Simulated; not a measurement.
# Cl6Ag2Cs2, PBE: a self-consistent calculation at fixed positions

Program: an electronic-structure code (development build), plane waves with its own PAW datasets. The cell is a crystal's, with a point defect. It was generated, and needn't be a real material.

## Input

Lengths are in Å, energies in eV and positions fractional. Keys for the starting density, mixing and convergence are left out.

```yaml
crystal:
  lattice:
    - [0.211985, 7.198712, -0.255201]
    - [7.313518, 0.211985, 0.105443]
    - [3.683738, 3.896583, -5.558406]
  atoms:
    - { symbol: Cl, position: [0.215004, 0.224152, 0.989499] }
    - { symbol: Cl, position: [0.220001, 0.758322, 0.007181] }
    - { symbol: Ag, position: [0.782475, 0.78549, 0.015888] }
    - { symbol: Cl, position: [0.801363, 0.205457, 0.018221] }
    - { symbol: Cs, position: [0.7386, 0.2542, 0.517866] }
    - { symbol: Cs, position: [0.253346, 0.739028, 0.50497] }
    - { symbol: Ag, position: [0.523083, 0.537349, 0.966367] }
    - { symbol: Cl, position: [0.001281, 0.006929, 0.010616] }
    - { symbol: Cl, position: [0.292508, 0.270563, 0.405895] }
    - { symbol: Cl, position: [0.73041, 0.74198, 0.545691] }
kpoints:
  mp_grid: { grid: [3, 3, 4], shift: [0.5, 0.5, 0.0] }
magnetization:
  spin_polarized: false
scf:
  occupations: { method: fermi_dirac, width: 0.0112 }
  lower_state_search: "off"
hamiltonian:
  pseudopotentials: { kind: paw }
  xc: pbe
basis:
  ecutwfc: 420
```

## Result

- Free energy: -33005.0926 eV per cell, -3300.5093 eV per atom (its zero depends on the PAW datasets)
- Energy extrapolated to zero smearing: -33005.0926 eV per cell
- Valence electrons: 98
- k-points at the start of the run: 19
- Spin: not polarised

Electrons near each atom are the smooth valence density's integral over a sphere (radii in Å: Cl 1.28, Ag 1.40, Cs 1.40). The spheres may overlap, only waves up to 11 Å⁻¹ are summed, and the values aren't ionic charges.

| Atom | Electrons |
|---|---|
| Cl 1 | 6.30 |
| Cl 2 | 6.22 |
| Ag 3 | 18.04 |
| Cl 4 | 6.36 |
| Cs 5 | 6.68 |
| Cs 6 | 6.68 |
| Ag 7 | 18.05 |
| Cl 8 | 6.59 |
| Cl 9 | 6.20 |
| Cl 10 | 6.25 |

Long-wave Fourier components of the smooth valence density, as its integral over the cell times exp(-iG·r), in electrons:

| h k l | d, Å | Re | Im |
|---|---|---|---|
| 1 0 1 | 6.208 | -3.84 | 8.06 |
| 0 1 0 | 6.165 | -5.74 | 14.7 |
| 0 1 1 | 5.986 | -5.84 | 9.64 |
| 1 0 0 | 5.813 | -6.18 | 12.9 |
| 0 0 1 | 5.471 | 32.6 | 0.21 |
| 1 1 1 | 5.279 | 12.6 | 2.85 |
| 1 -1 0 | 4.971 | 32.7 | 3.59 |
| 1 1 2 | 3.856 | 13.2 | 2.83 |
| 1 -1 1 | 3.817 | 29.5 | 4.03 |
| 1 1 0 | 3.744 | 8.97 | 0.58 |
| 0 2 1 | 3.651 | 10.1 | 0.68 |
| 2 0 1 | 3.588 | 11.5 | 4.75 |
| 1 -1 -1 | 3.555 | 29.0 | 3.07 |
| 1 0 2 | 3.350 | 5.25 | 5.06 |

This state isn't known to be the ground state.
